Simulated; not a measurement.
# Sr2CoO4, r2SCAN +U with spin-orbit coupling: a self-consistent calculation at fixed positions

Program: an electronic-structure code (development build), plane waves with its own PAW datasets. The cell is a known structure type with other elements put in, at an estimated volume. It was generated, and needn't be a real material.

## Input

Lengths are in Å, energies in eV and positions fractional. Keys for the starting density, mixing and convergence are left out.

```yaml
crystal:
  lattice:
    - [0.0, 3.896964, 0.0]
    - [3.896964, 0.0, 0.0]
    - [1.948482, 1.948482, -6.393598]
  atoms:
    - { symbol: Sr, position: [0.3538, 0.3538, 0.2924] }
    - { symbol: Sr, position: [0.6462, 0.6462, 0.7076] }
    - { symbol: Co, position: [0.0, 0.0, 0.0], spin: 3, spin_axis: [0.49162, -0.23532, 0.83841] }
    - { symbol: O, position: [0.5, 0.0, 0.0] }
    - { symbol: O, position: [0.0, 0.5, 0.0] }
    - { symbol: O, position: [0.163, 0.163, 0.674] }
    - { symbol: O, position: [0.837, 0.837, 0.326] }
kpoints:
  mp_grid: { grid: [5, 5, 3], shift: [0.5, 0.5, 0.0] }
magnetization:
  noncollinear: true
  spin_orbit: true
scf:
  occupations: { method: gaussian, width: 0.2197 }
hamiltonian:
  pseudopotentials: { kind: paw_fr }
  xc: r2scan
  hubbard:
    projectors: all-electron-ortho-atomic
    sites: [{ species: Co, l: d, u_eff: 4.8 }]
basis:
  ecutwfc: 500
```

## Result

- Free energy: -14508.8568 eV per cell, -2072.6938 eV per atom (its zero depends on the PAW datasets)
- Energy extrapolated to zero smearing: -14508.8088 eV per cell
- Valence electrons: 61
- k-points at the start of the run: 38
- Spin: spinor wavefunctions
- Total spin moment of the cell: about (0.5, -0.2, 0.8) μB

Electrons near each atom are the smooth valence density's integral over a sphere (radii in Å: Sr 1.40, Co 1.39, O 0.95). The spheres may overlap, only waves up to 11 Å⁻¹ are summed, and the values aren't ionic charges. The spin moments are the program's own, under a smooth weight round each atom that overlaps its neighbours', so an atom can show some of a neighbour's spin and they needn't add up to the total.

| Atom | Electrons | Spin moment (x, y, z), μB |
|---|---|---|
| Sr 1 | 8.04 | 0.00, 0.00, 0.00 |
| Sr 2 | 8.04 | 0.00, 0.00, 0.00 |
| Co 3 | 17.06 | 1.03, -0.49, 1.75 |
| O 4 | 5.67 | -0.07, 0.04, -0.12 |
| O 5 | 5.67 | -0.07, 0.03, -0.12 |
| O 6 | 5.59 | -0.12, 0.06, -0.21 |
| O 7 | 5.59 | -0.12, 0.06, -0.21 |

Eigenvalues of the Hubbard occupation matrices (spin and orbital together):

- Co 3 3d: 0.07 0.15 0.17 0.84 0.85 0.99 1.00 1.00 1.00 1.00

Long-wave Fourier components of the smooth valence density, as its integral over the cell times exp(-iG·r), in electrons:

| h k l | d, Å | Re | Im |
|---|---|---|---|
| 0 0 1 | 6.394 | 17.5 | 0.00 |
| 0 1 0 | 3.728 | 11.8 | 0.00 |
| 0 1 1 | 3.728 | 11.7 | 0.00 |
| 1 0 0 | 3.728 | 11.7 | 0.00 |
| 1 0 1 | 3.728 | 11.8 | 0.00 |
| 0 0 2 | 3.197 | 7.92 | 0.00 |
| 0 1 2 | 2.876 | 11.4 | 0.00 |
| 0 1 -1 | 2.876 | 11.5 | 0.00 |
| 1 0 2 | 2.876 | 11.5 | 0.00 |
| 1 0 -1 | 2.876 | 11.4 | 0.00 |
| 1 1 1 | 2.756 | 20.2 | 0.00 |
| 1 -1 0 | 2.756 | 20.3 | 0.00 |
| 1 1 0 | 2.530 | -2.32 | 0.00 |
| 1 1 2 | 2.530 | -2.32 | 0.00 |

This state isn't known to be the ground state.
